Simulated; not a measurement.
# Ni4Si2O8, PBE +U: a self-consistent calculation at fixed positions

Program: an electronic-structure code (development build), plane waves with its own PAW datasets. The cell matches entry 9005830 of the Crystallography Open Database, at 1.033 times its volume per atom.

## Input

Lengths are in Å, energies in eV and positions fractional. Keys for the starting density, mixing and convergence are left out.

```yaml
crystal:
  lattice:
    - [0.0, 4.08792441, 4.08792441]
    - [4.08792441, 0.0, 4.08792441]
    - [4.08792441, 4.08792441, 0.0]
  atoms:
    - { symbol: Ni, position: [0.625, 0.625, 0.625] }
    - { symbol: Ni, position: [0.125, 0.625, 0.625] }
    - { symbol: Ni, position: [0.625, 0.625, 0.125] }
    - { symbol: Ni, position: [0.625, 0.125, 0.625] }
    - { symbol: Si, position: [0.0, 0.0, 0.0] }
    - { symbol: Si, position: [0.25, 0.25, 0.25] }
    - { symbol: O, position: [0.3678, 0.3678, 0.3678] }
    - { symbol: O, position: [0.3534, 0.8822, 0.8822] }
    - { symbol: O, position: [0.3678, 0.3678, 0.8966] }
    - { symbol: O, position: [0.8822, 0.3534, 0.8822] }
    - { symbol: O, position: [0.8966, 0.3678, 0.3678] }
    - { symbol: O, position: [0.8822, 0.8822, 0.8822] }
    - { symbol: O, position: [0.3678, 0.8966, 0.3678] }
    - { symbol: O, position: [0.8822, 0.8822, 0.3534] }
kpoints:
  mp_grid: { grid: [4, 4, 4], shift: [0.0, 0.0, 0.0] }
magnetization:
  spin_polarized: true
scf:
  occupations: { method: fermi_dirac }
hamiltonian:
  pseudopotentials: { kind: paw }
  xc: pbe
  hubbard:
    projectors: all-electron-ortho-atomic
    sites: [{ species: Ni, l: d, u_eff: 1.97 }]
basis:
  ecutwfc: 420
```

## Result

- Free energy: -29169.7001 eV per cell, -2083.5500 eV per atom (its zero depends on the PAW datasets)
- Energy extrapolated to zero smearing: -29169.7001 eV per cell
- Valence electrons: 128
- k-points at the start of the run: 36 (the crystal's symmetry wasn't imposed)
- Spin: collinear
- Total spin moment of the cell: about -8.0 μB

Electrons near each atom are the smooth valence density's integral over a sphere (radii in Å: Ni 1.38, Si 1.40, O 0.95). The spheres may overlap, only waves up to 11 Å⁻¹ are summed, and the values aren't ionic charges. The spin moments are the program's own, from other spheres that don't overlap.

| Atom | Electrons | Spin moment, μB |
|---|---|---|
| Ni 1 | 17.53 | -1.62 |
| Ni 2 | 17.53 | -1.62 |
| Ni 3 | 17.53 | -1.62 |
| Ni 4 | 17.53 | -1.62 |
| Si 5 | 6.55 | -0.01 |
| Si 6 | 6.55 | -0.01 |
| O 7 | 5.80 | -0.14 |
| O 8 | 5.80 | -0.14 |
| O 9 | 5.80 | -0.14 |
| O 10 | 5.80 | -0.14 |
| O 11 | 5.80 | -0.14 |
| O 12 | 5.80 | -0.14 |
| O 13 | 5.80 | -0.14 |
| O 14 | 5.80 | -0.14 |

Long-wave Fourier components of the smooth valence density, as its integral over the cell times exp(-iG·r), in electrons:

| h k l | d, Å | Re | Im |
|---|---|---|---|
| 0 0 1 | 4.720 | -18.0 | 18.0 |
| 0 1 0 | 4.720 | -18.0 | 18.0 |
| 1 0 0 | 4.720 | -18.0 | 18.0 |
| 1 1 1 | 4.720 | -18.0 | -18.0 |
| 0 1 -1 | 2.891 | 1.82 | 0.00 |
| 1 0 -1 | 2.891 | 1.82 | 0.00 |
| 1 1 2 | 2.891 | 1.82 | 0.00 |
| 1 2 1 | 2.891 | 1.82 | 0.00 |
| 1 -1 0 | 2.891 | 1.82 | 0.00 |
| 2 1 1 | 2.891 | 1.82 | 0.00 |
| 0 1 2 | 2.465 | 18.1 | 18.1 |
| 0 2 1 | 2.465 | 18.1 | 18.1 |
| 1 0 2 | 2.465 | 18.1 | 18.1 |
| 1 1 -1 | 2.465 | 18.1 | -18.1 |

This state isn't known to be the ground state.
